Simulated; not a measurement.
# K2SiF6, r2SCAN: a self-consistent calculation at fixed positions

Program: an electronic-structure code (development build), plane waves with its own PAW datasets. The cell is a known structure type with other elements put in, at an estimated volume. It was generated, and needn't be a real material.

## Input

Lengths are in Å, energies in eV and positions fractional. Keys for the starting density, mixing and convergence are left out.

```yaml
crystal:
  lattice:
    - [2.796127, 4.843031, 0.0]
    - [-2.796127, 4.843031, 0.0]
    - [0.0, 0.0, 4.627042]
  atoms:
    - { symbol: K, position: [0.3333, 0.3334, 0.7] }
    - { symbol: K, position: [0.6667, 0.6666, 0.3] }
    - { symbol: Si, position: [0.0, 0.0, 0.0] }
    - { symbol: F, position: [0.148, 0.704, 0.22] }
    - { symbol: F, position: [0.148, 0.148, 0.22] }
    - { symbol: F, position: [0.704, 0.148, 0.22] }
    - { symbol: F, position: [0.852, 0.296, 0.78] }
    - { symbol: F, position: [0.296, 0.852, 0.78] }
    - { symbol: F, position: [0.852, 0.852, 0.78] }
kpoints:
  mp_grid: { grid: [4, 4, 4], shift: [0.0, 0.0, 0.5] }
magnetization:
  spin_polarized: false
scf:
  occupations: { method: gaussian, width: 0.0101 }
  lower_state_search: "off"
hamiltonian:
  pseudopotentials: { kind: paw }
  xc: r2scan
basis:
  ecutwfc: 500
```

## Result

- Free energy: -8595.5957 eV per cell, -955.0662 eV per atom (its zero depends on the PAW datasets)
- Energy extrapolated to zero smearing: -8595.5957 eV per cell
- Valence electrons: 64
- k-points at the start of the run: 20
- Spin: not polarised

Electrons near each atom are the smooth valence density's integral over a sphere (radii in Å: K 1.40, Si 1.40, F 0.96). The spheres may overlap, only waves up to 11 Å⁻¹ are summed, and the values aren't ionic charges.

| Atom | Electrons |
|---|---|
| K 1 | 7.81 |
| K 2 | 7.81 |
| Si 3 | 6.44 |
| F 4 | 6.79 |
| F 5 | 6.79 |
| F 6 | 6.79 |
| F 7 | 6.79 |
| F 8 | 6.79 |
| F 9 | 6.79 |

Long-wave Fourier components of the smooth valence density, as the integral over the cell of the density times exp(-iG·r), in electrons:

| h k l | d, Å | Re | Im |
|---|---|---|---|
| 0 1 0 | 4.843 | 6.98 | 0.00 |
| 1 1 0 | 4.843 | 6.99 | 0.00 |
| 1 0 0 | 4.843 | 6.99 | 0.00 |
| 0 0 1 | 4.627 | 4.99 | 0.00 |
| 0 1 1 | 3.346 | 6.46 | 0.00 |
| 0 1 -1 | 3.346 | 2.95 | 0.00 |
| 1 1 1 | 3.346 | 2.94 | 0.00 |
| 1 1 -1 | 3.346 | 6.47 | 0.00 |
| 1 0 1 | 3.346 | 6.47 | 0.00 |
| 1 0 -1 | 3.346 | 2.94 | 0.00 |
| 1 -1 0 | 2.796 | 0.74 | 0.00 |
| 1 2 0 | 2.796 | 0.74 | 0.00 |
| 2 1 0 | 2.796 | 0.74 | 0.00 |
| 0 2 0 | 2.421 | -17.2 | 0.00 |

This state isn't known to be the ground state.
